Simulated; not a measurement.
# O6B2Er2, a composed functional: a self-consistent calculation at fixed positions

Program: an electronic-structure code (development build), plane waves with its own PAW datasets. The cell is a slab in vacuum. It was generated, and needn't be a real material.

## Input

Lengths are in Å, energies in eV and positions fractional. Keys for the starting density, mixing and convergence are left out.

```yaml
crystal:
  lattice:
    - [3.895454, 0.0, 0.0]
    - [-0.312247, 4.888168, 0.0]
    - [0.0, 0.0, 17.521371]
  atoms:
    - { symbol: O, position: [0.002956, 0.74903, 0.235494] }
    - { symbol: O, position: [0.244574, 0.242508, 0.312008] }
    - { symbol: B, position: [0.732314, 0.7499, 0.189631] }
    - { symbol: B, position: [0.98487, 0.24545, 0.023372] }
    - { symbol: Er, position: [0.578058, 0.762383, 0.030253] }
    - { symbol: Er, position: [0.135088, 0.253803, 0.17894] }
    - { symbol: O, position: [0.624649, 0.989884, 0.160673] }
    - { symbol: O, position: [0.106818, 0.486749, 0.049697] }
    - { symbol: O, position: [0.081465, 0.027524, 0.051654] }
    - { symbol: O, position: [0.610166, 0.525637, 0.165939] }
kpoints:
  mp_grid: { grid: [5, 4, 1], shift: [0.5, 0.0, 0.0] }
magnetization:
  spin_polarized: false
scf:
  occupations: { method: cold, width: 0.1273 }
hamiltonian:
  pseudopotentials: { kind: paw }
  xc: { exchange: r2scan, correlation: pbe }
basis:
  ecutwfc: 500
```

## Result

- Free energy: -27916.9063 eV per cell, -2791.6906 eV per atom (its zero depends on the PAW datasets)
- Energy extrapolated to zero smearing: -27916.8786 eV per cell
- Valence electrons: 86
- k-points at the start of the run: 11
- Spin: not polarised

Electrons near each atom are the smooth valence density's integral over a sphere (radii in Å: O 0.95, B 1.15, Er 1.40). The spheres may overlap, only waves up to 11 Å⁻¹ are summed, and the values aren't ionic charges.

| Atom | Electrons |
|---|---|
| O 1 | 5.81 |
| O 2 | 5.23 |
| B 3 | 6.33 |
| B 4 | 5.12 |
| Er 5 | 19.91 |
| Er 6 | 19.83 |
| O 7 | 5.94 |
| O 8 | 5.96 |
| O 9 | 6.03 |
| O 10 | 6.07 |

Long-wave Fourier components of the smooth valence density, as the integral over the cell of the density times exp(-iG·r), in electrons:

| h k l | d, Å | Re | Im |
|---|---|---|---|
| 0 0 1 | 17.521 | 50.1 | -52.2 |
| 0 0 2 | 8.761 | 0.89 | -40.5 |
| 0 0 3 | 5.840 | -3.48 | -8.46 |
| 0 1 0 | 4.888 | 1.30 | -0.28 |
| 0 1 1 | 4.708 | -8.73 | 10.1 |
| 0 1 -1 | 4.708 | 11.3 | 10.3 |
| 0 0 4 | 4.380 | 12.7 | 0.95 |
| 0 1 2 | 4.269 | 0.26 | 20.1 |
| 0 1 -2 | 4.269 | 2.92 | 20.7 |
| 1 0 0 | 3.888 | 3.97 | -6.54 |
| 1 0 1 | 3.795 | -12.3 | -5.24 |
| 1 0 -1 | 3.795 | 5.16 | 11.7 |
| 0 1 3 | 3.748 | 8.93 | 17.6 |
| 0 1 -3 | 3.748 | -5.85 | 20.2 |

This state isn't known to be the ground state. Spin polarisation was switched off, and a magnetic state may lie much lower.
